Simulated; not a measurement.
# Mg4O4H4F4, RPBE: a self-consistent calculation at fixed positions

Program: an electronic-structure code (development build), plane waves with its own PAW datasets. The cell is a known structure type with other elements put in, at an estimated volume, with no exact symmetry. It was generated, and needn't be a real material.

## Input

Lengths are in Å, energies in eV and positions fractional. Keys for the starting density, mixing and convergence are left out.

```yaml
crystal:
  lattice:
    - [10.00737103, 0.09840344, 0.01805378]
    - [0.02984462, 3.06400523, 0.03157938]
    - [0.00833428, 0.04806318, 4.802709]
  atoms:
    - { symbol: Mg, position: [0.130205, 0.75213, 0.517167] }
    - { symbol: Mg, position: [0.366289, 0.253317, 0.013449] }
    - { symbol: Mg, position: [0.638216, 0.743411, 0.991193] }
    - { symbol: Mg, position: [0.868095, 0.252569, 0.487328] }
    - { symbol: O, position: [0.453544, 0.742382, 0.776155] }
    - { symbol: O, position: [0.047964, 0.250997, 0.280513] }
    - { symbol: O, position: [0.94885, 0.749881, 0.720723] }
    - { symbol: O, position: [0.548954, 0.247333, 0.221567] }
    - { symbol: H, position: [0.92322, 0.751624, 0.90982] }
    - { symbol: H, position: [0.580803, 0.251085, 0.416176] }
    - { symbol: H, position: [0.423176, 0.748031, 0.585059] }
    - { symbol: H, position: [0.075402, 0.26216, 0.092708] }
    - { symbol: F, position: [0.206483, 0.236659, 0.755618] }
    - { symbol: F, position: [0.294845, 0.750878, 0.253081] }
    - { symbol: F, position: [0.698958, 0.25388, 0.759696] }
    - { symbol: F, position: [0.797441, 0.752063, 0.248764] }
kpoints:
  mp_grid: { grid: [2, 6, 4], shift: [0.5, 0.5, 0.0] }
magnetization:
  spin_polarized: false
scf:
  occupations: { method: cold, width: 0.0111 }
  lower_state_search: "off"
hamiltonian:
  pseudopotentials: { kind: paw }
  xc: rpbe
total_charge: -2
basis:
  ecutwfc: 420
```

## Result

- Free energy: -13284.7822 eV per cell, -830.2989 eV per atom (its zero depends on the PAW datasets)
- Energy extrapolated to zero smearing: -13284.7822 eV per cell
- Valence electrons: 98
- k-points at the start of the run: 24
- Spin: not polarised

Electrons near each atom are the smooth valence density's integral over a sphere (radii in Å: Mg 1.40, O 0.95, H 0.66, F 0.96). The spheres may overlap, only waves up to 11 Å⁻¹ are summed, and the values aren't ionic charges.

| Atom | Electrons |
|---|---|
| Mg 1 | 9.75 |
| Mg 2 | 9.75 |
| Mg 3 | 9.86 |
| Mg 4 | 9.78 |
| O 5 | 5.96 |
| O 6 | 6.00 |
| O 7 | 6.00 |
| O 8 | 5.95 |
| H 9 | 1.14 |
| H 10 | 1.02 |
| H 11 | 1.07 |
| H 12 | 1.14 |
| F 13 | 6.80 |
| F 14 | 6.80 |
| F 15 | 6.81 |
| F 16 | 6.81 |

Long-wave Fourier components of the smooth valence density, as its integral over the cell times exp(-iG·r), in electrons:

| h k l | d, Å | Re | Im |
|---|---|---|---|
| 1 0 0 | 10.006 | 0.20 | 0.35 |
| 2 0 0 | 5.003 | -5.29 | -0.09 |
| 0 0 1 | 4.802 | 0.37 | 0.00 |
| 1 0 1 | 4.335 | -22.9 | 0.28 |
| 1 0 -1 | 4.324 | -23.3 | 0.54 |
| 2 0 1 | 3.470 | 1.77 | -0.26 |
| 2 0 -1 | 3.459 | -4.59 | -0.47 |
| 3 0 0 | 3.335 | 0.92 | 0.45 |
| 0 1 0 | 3.063 | -0.26 | 0.01 |
| 1 1 0 | 2.945 | 0.15 | -0.19 |
| 1 -1 0 | 2.913 | 0.93 | -1.16 |
| 3 0 1 | 2.744 | 20.0 | -0.44 |
| 3 0 -1 | 2.735 | 20.6 | -0.35 |
| 2 1 0 | 2.635 | 3.88 | -0.62 |

This state isn't known to be the ground state.
